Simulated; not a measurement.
# Si4Hf4, a composed functional: a self-consistent calculation at fixed positions

Program: an electronic-structure code (development build), plane waves with its own PAW datasets. The cell is strained, with displaced atoms. It was generated, and needn't be a real material.

## Input

Lengths are in Å, energies in eV and positions fractional. Keys for the starting density, mixing and convergence are left out.

```yaml
crystal:
  lattice:
    - [6.998344, -0.007663, 0.017367]
    - [-0.004196, 3.819591, 0.004804]
    - [0.013167, 0.006652, 5.27657]
  atoms:
    - { symbol: Si, position: [0.04134, 0.279613, 0.637312] }
    - { symbol: Si, position: [0.450476, 0.781467, 0.130453] }
    - { symbol: Si, position: [0.530994, 0.267203, 0.865824] }
    - { symbol: Si, position: [0.966085, 0.757063, 0.376358] }
    - { symbol: Hf, position: [0.18043, 0.248348, 0.113456] }
    - { symbol: Hf, position: [0.3179, 0.734628, 0.637823] }
    - { symbol: Hf, position: [0.671856, 0.260894, 0.395552] }
    - { symbol: Hf, position: [0.807476, 0.734146, 0.864867] }
kpoints:
  mp_grid: { grid: [3, 5, 4], shift: [0.0, 0.0, 0.0] }
magnetization:
  spin_polarized: false
scf:
  occupations: { method: cold, width: 0.0118 }
  lower_state_search: "off"
hamiltonian:
  pseudopotentials: { kind: paw }
  xc: { exchange: { rpw86: 0.45, b88: 0.55 }, correlation: lda }
basis:
  ecutwfc: 420
```

## Result

- Free energy: -66058.3673 eV per cell, -8257.2959 eV per atom (its zero depends on the PAW datasets)
- Energy extrapolated to zero smearing: -66058.3673 eV per cell
- Valence electrons: 120
- k-points at the start of the run: 31
- Spin: not polarised

Electrons near each atom are the smooth valence density's integral over a sphere (radii in Å: Si 1.40, Hf 1.40). The spheres may overlap, only waves up to 11 Å⁻¹ are summed, and the values aren't ionic charges.

| Atom | Electrons |
|---|---|
| Si 1 | 3.85 |
| Si 2 | 3.82 |
| Si 3 | 3.90 |
| Si 4 | 3.76 |
| Hf 5 | 24.10 |
| Hf 6 | 24.13 |
| Hf 7 | 24.02 |
| Hf 8 | 24.06 |

Long-wave Fourier components of the smooth valence density, as its integral over the cell times exp(-iG·r), in electrons:

| h k l | d, Å | Re | Im |
|---|---|---|---|
| 1 0 0 | 6.998 | -2.57 | -0.49 |
| 0 0 1 | 5.277 | -0.55 | 5.81 |
| 1 0 1 | 4.223 | 17.9 | -4.63 |
| 1 0 -1 | 4.203 | 20.6 | -3.02 |
| 0 1 0 | 3.820 | -5.21 | -0.15 |
| 2 0 0 | 3.499 | -44.0 | -3.31 |
| 1 -1 0 | 3.356 | 1.34 | -1.30 |
| 1 1 0 | 3.350 | -0.48 | -1.60 |
| 0 1 1 | 3.098 | -44.3 | -1.86 |
| 0 1 -1 | 3.090 | 46.7 | 3.28 |
| 2 0 1 | 2.923 | -36.0 | -4.47 |
| 2 0 -1 | 2.909 | 31.8 | 5.74 |
| 1 1 1 | 2.834 | -43.5 | -4.32 |
| 1 -1 1 | 2.832 | 39.6 | 0.96 |

This state isn't known to be the ground state.
